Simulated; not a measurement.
# Ni4Sb4S4, PBE: a self-consistent calculation at fixed positions

Program: an electronic-structure code (development build), plane waves with its own PAW datasets. The cell is strained, with displaced atoms. It was generated, and needn't be a real material.

## Input

Lengths are in Å, energies in eV and positions fractional. Keys for the starting density, mixing and convergence are left out.

```yaml
crystal:
  lattice:
    - [6.105421, 0.028269, 0.067296]
    - [0.028269, 6.078639, 0.042875]
    - [0.067296, 0.042875, 5.962193]
  atoms:
    - { symbol: Ni, position: [0.961787, 0.995612, 0.967413] }
    - { symbol: Ni, position: [0.544678, 0.031489, 0.479364] }
    - { symbol: Ni, position: [0.482943, 0.525398, 0.023285] }
    - { symbol: Ni, position: [0.028265, 0.469641, 0.505285] }
    - { symbol: Sb, position: [0.364883, 0.119663, 0.875101] }
    - { symbol: Sb, position: [0.132923, 0.873427, 0.366971] }
    - { symbol: Sb, position: [0.881334, 0.382952, 0.149816] }
    - { symbol: Sb, position: [0.618629, 0.634927, 0.641025] }
    - { symbol: S, position: [0.403571, 0.418326, 0.382085] }
    - { symbol: S, position: [0.120644, 0.614455, 0.887366] }
    - { symbol: S, position: [0.894434, 0.120233, 0.604117] }
    - { symbol: S, position: [0.589354, 0.895397, 0.102514] }
kpoints:
  mp_grid: { grid: [3, 3, 3], shift: [0.5, 0.0, 0.5] }
magnetization:
  spin_polarized: false
scf:
  occupations: { method: fermi_dirac }
  lower_state_search: "off"
hamiltonian:
  pseudopotentials: { kind: paw }
  xc: pbe
basis:
  ecutwfc: 420
```

## Result

- Free energy: -52908.0280 eV per cell, -4409.0023 eV per atom (its zero depends on the PAW datasets)
- Energy extrapolated to zero smearing: -52907.9331 eV per cell
- Valence electrons: 156
- k-points at the start of the run: 14
- Spin: not polarised

Electrons near each atom are the smooth valence density's integral over a sphere (radii in Å: Ni 1.38, Sb 1.40, S 1.32). The spheres may overlap, only waves up to 11 Å⁻¹ are summed, and the values aren't ionic charges.

| Atom | Electrons |
|---|---|
| Ni 1 | 17.65 |
| Ni 2 | 17.62 |
| Ni 3 | 17.81 |
| Ni 4 | 17.77 |
| Sb 5 | 13.15 |
| Sb 6 | 13.04 |
| Sb 7 | 13.12 |
| Sb 8 | 13.11 |
| S 9 | 5.41 |
| S 10 | 5.31 |
| S 11 | 5.41 |
| S 12 | 5.44 |

Long-wave Fourier components of the smooth valence density, as its integral over the cell times exp(-iG·r), in electrons:

| h k l | d, Å | Re | Im |
|---|---|---|---|
| 1 0 0 | 6.104 | -0.60 | 1.60 |
| 0 1 0 | 6.078 | 0.02 | -1.48 |
| 0 0 1 | 5.961 | -0.32 | -1.58 |
| 1 1 0 | 4.327 | 1.32 | -6.86 |
| 1 0 1 | 4.313 | -2.05 | -9.00 |
| 1 -1 0 | 4.288 | -0.98 | 1.11 |
| 0 1 1 | 4.286 | -0.16 | -0.02 |
| 0 1 -1 | 4.226 | 2.12 | -8.22 |
| 1 0 -1 | 4.218 | -1.48 | 7.09 |
| 1 1 1 | 3.545 | 35.1 | -12.3 |
| 1 -1 1 | 3.490 | 36.9 | 14.3 |
| 1 -1 -1 | 3.471 | 39.4 | -16.1 |
| 1 1 -1 | 3.459 | 35.2 | 5.93 |
| 2 0 0 | 3.052 | 52.4 | -2.86 |

This state isn't known to be the ground state.
